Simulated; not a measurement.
# Ba2Tl2Sb2F2, r2SCAN: a self-consistent calculation at fixed positions

Program: an electronic-structure code (development build), plane waves with its own PAW datasets. The cell is a known structure type with other elements put in, then strained and with its atoms displaced. It was generated, and needn't be a real material.

## Input

Lengths are in Å, energies in eV and positions fractional. Keys for the starting density, mixing and convergence are left out.

```yaml
crystal:
  lattice:
    - [4.542958, -0.051401, -0.056807]
    - [-0.051401, 4.718373, 0.030524]
    - [-0.120829, 0.064925, 9.966687]
  atoms:
    - { symbol: Ba, position: [0.23278, 0.258961, 0.365999] }
    - { symbol: Ba, position: [0.765318, 0.756216, 0.643139] }
    - { symbol: Tl, position: [0.253921, 0.75552, 0.992387] }
    - { symbol: Tl, position: [0.762105, 0.276813, 0.001014] }
    - { symbol: Sb, position: [0.258351, 0.260756, 0.818043] }
    - { symbol: Sb, position: [0.741144, 0.761654, 0.187111] }
    - { symbol: F, position: [0.243826, 0.729075, 0.495237] }
    - { symbol: F, position: [0.751338, 0.2443, 0.505136] }
kpoints:
  mp_grid: { grid: [4, 4, 2], shift: [0.5, 0.5, 0.0] }
magnetization:
  spin_polarized: false
scf:
  occupations: { method: fermi_dirac }
  lower_state_search: "off"
hamiltonian:
  pseudopotentials: { kind: paw }
  xc: r2scan
basis:
  ecutwfc: 500
```

## Result

- Free energy: -49472.0558 eV per cell, -6184.0070 eV per atom (its zero depends on the PAW datasets)
- Energy extrapolated to zero smearing: -49472.0015 eV per cell
- Valence electrons: 90
- k-points at the start of the run: 16
- Spin: not polarised

Electrons near each atom are the smooth valence density's integral over a sphere (radii in Å: Ba 1.40, Tl 1.40, Sb 1.40, F 0.96). The spheres may overlap, only waves up to 11 Å⁻¹ are summed, and the values aren't ionic charges.

| Atom | Electrons |
|---|---|
| Ba 1 | 7.33 |
| Ba 2 | 7.32 |
| Tl 3 | 11.43 |
| Tl 4 | 11.43 |
| Sb 5 | 13.22 |
| Sb 6 | 13.17 |
| F 7 | 6.73 |
| F 8 | 6.73 |

Long-wave Fourier components of the smooth valence density, as its integral over the cell times exp(-iG·r), in electrons:

| h k l | d, Å | Re | Im |
|---|---|---|---|
| 0 0 1 | 9.964 | 10.5 | 0.65 |
| 0 0 2 | 4.982 | 14.3 | 1.46 |
| 0 1 0 | 4.717 | -1.96 | 0.06 |
| 1 0 0 | 4.541 | 0.75 | -0.04 |
| 0 1 1 | 4.284 | 11.7 | -0.93 |
| 0 1 -1 | 4.243 | -12.7 | 1.09 |
| 1 0 -1 | 4.171 | -13.4 | -0.10 |
| 1 0 1 | 4.095 | 11.4 | -0.12 |
| 0 1 2 | 3.447 | 19.6 | -2.35 |
| 0 1 -2 | 3.404 | -22.7 | 0.52 |
| 1 0 -2 | 3.398 | -22.9 | -0.95 |
| 0 0 3 | 3.321 | -7.55 | 1.26 |
| 1 0 2 | 3.316 | 24.9 | -0.85 |
| 1 -1 0 | 3.308 | 0.11 | 1.82 |

This state isn't known to be the ground state.
